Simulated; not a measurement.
# TlIn2Co2Ni, r2SCAN: a self-consistent calculation at fixed positions

Program: an electronic-structure code (development build), plane waves with its own PAW datasets. The cell is a crystal's, with a point defect. It was generated, and needn't be a real material.

## Input

Lengths are in Å, energies in eV and positions fractional. Keys for the starting density, mixing and convergence are left out.

```yaml
crystal:
  lattice:
    - [0.000144, 3.97597, 0.004177]
    - [3.990467, 0.000144, 0.012357]
    - [1.973632, 1.98073, -6.990036]
  atoms:
    - { symbol: Tl, position: [0.966165, 0.017946, 0.009152] }
    - { symbol: In, position: [0.364564, 0.35747, 0.295037] }
    - { symbol: In, position: [0.65473, 0.639432, 0.676533] }
    - { symbol: Co, position: [0.753523, 0.282804, 0.491408] }
    - { symbol: Co, position: [0.251177, 0.776277, 0.488081] }
    - { symbol: Ni, position: [0.066922, 0.566132, 0.85126] }
kpoints:
  mp_grid: { grid: [5, 5, 3], shift: [0.0, 0.0, 0.0] }
magnetization:
  spin_polarized: false
scf:
  occupations: { method: gaussian, width: 0.2174 }
  lower_state_search: "off"
hamiltonian:
  pseudopotentials: { kind: paw }
  xc: r2scan
basis:
  ecutwfc: 500
```

## Result

- Free energy: -38784.4575 eV per cell, -6464.0763 eV per atom (its zero depends on the PAW datasets)
- Energy extrapolated to zero smearing: -38784.3635 eV per cell
- Valence electrons: 91
- k-points at the start of the run: 38
- Spin: not polarised

Electrons near each atom are the smooth valence density's integral over a sphere (radii in Å: Tl 1.40, In 1.40, Co 1.39, Ni 1.38). The spheres may overlap, only waves up to 11 Å⁻¹ are summed, and the values aren't ionic charges.

| Atom | Electrons |
|---|---|
| Tl 1 | 11.51 |
| In 2 | 11.78 |
| In 3 | 12.16 |
| Co 4 | 16.90 |
| Co 5 | 16.92 |
| Ni 6 | 18.26 |

Long-wave Fourier components of the smooth valence density, as its integral over the cell times exp(-iG·r), in electrons:

| h k l | d, Å | Re | Im |
|---|---|---|---|
| 0 0 1 | 6.998 | -18.9 | 10.2 |
| 0 1 0 | 3.844 | -17.4 | 5.13 |
| 0 1 1 | 3.831 | -12.6 | -9.96 |
| 1 0 0 | 3.827 | 11.3 | -3.65 |
| 1 0 1 | 3.822 | 11.9 | 8.44 |
| 0 0 2 | 3.499 | 18.2 | 14.4 |
| 0 1 -1 | 3.042 | 18.7 | 11.8 |
| 1 0 -1 | 3.029 | 24.2 | -13.7 |
| 0 1 2 | 3.023 | 18.9 | -12.3 |
| 1 0 2 | 3.023 | 24.2 | 16.1 |
| 1 1 1 | 2.817 | -16.9 | 2.82 |
| 1 -1 0 | 2.816 | -17.0 | -3.06 |
| 1 1 0 | 2.618 | 17.2 | 5.45 |
| 1 -1 1 | 2.615 | 16.3 | -3.22 |

This state isn't known to be the ground state.
